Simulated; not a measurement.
# NC, a composed functional: a self-consistent calculation at fixed positions

Program: an electronic-structure code (development build), plane waves with its own PAW datasets. The system is an isolated atom, molecule or cluster in a periodic box.

## Input

Lengths are in Å, energies in eV and positions fractional. Keys for the starting density, mixing and convergence are left out.

```yaml
crystal:
  lattice:
    - [8.813806, 0.0, 0.0]
    - [0.0, 11.973387, 0.0]
    - [0.0, 0.0, 10.259546]
  atoms:
    - { symbol: "N", position: [0.871327, 0.678914, 0.144737] }
    - { symbol: C, position: [0.892177, 0.798402, 0.039527] }
kpoints:
  mp_grid: { grid: [1, 1, 1], shift: [0.0, 0.0, 0.0] }
magnetization:
  spin_polarized: false
scf:
  occupations: { method: fermi_dirac }
  lower_state_search: "off"
hamiltonian:
  pseudopotentials: { kind: paw }
  xc: { exchange: r2scan, correlation: pbe }
basis:
  ecutwfc: 500
```

## Result

- Free energy: -625.3835 eV per cell, -312.6917 eV per atom (its zero depends on the PAW datasets)
- Energy extrapolated to zero smearing: -625.2708 eV per cell
- Valence electrons: 9
- k-points at the start of the run: 1
- Spin: not polarised

Electrons near each atom are the smooth valence density's integral over a sphere (radii in Å: N 1.02, C 1.06). The spheres may overlap, only waves up to 11 Å⁻¹ are summed, and the values aren't ionic charges.

| Atom | Electrons |
|---|---|
| N 1 | 4.21 |
| C 2 | 2.95 |

Long-wave Fourier components of the smooth valence density, as its integral over the cell times exp(-iG·r), in electrons:

| h k l | d, Å | Re | Im |
|---|---|---|---|
| 0 1 0 | 11.973 | -1.02 | 8.00 |
| 0 0 1 | 10.259 | 6.56 | -4.75 |
| 1 0 0 | 8.814 | 6.14 | 5.74 |
| 0 1 1 | 7.791 | 3.97 | 7.25 |
| 0 1 -1 | 7.791 | -4.41 | 4.47 |
| 1 1 0 | 7.098 | -5.68 | 4.65 |
| 1 -1 0 | 7.098 | 4.53 | -6.28 |
| 1 0 1 | 6.686 | 7.69 | 0.96 |
| 1 0 -1 | 6.686 | 1.37 | 7.27 |
| 0 2 0 | 5.987 | -5.47 | -1.63 |
| 1 1 1 | 5.837 | -1.92 | 7.46 |
| 1 1 -1 | 5.837 | -5.55 | 0.13 |
| 1 -1 1 | 5.837 | -0.14 | -6.21 |
| 1 -1 -1 | 5.837 | 7.37 | -2.42 |

This state isn't known to be the ground state.
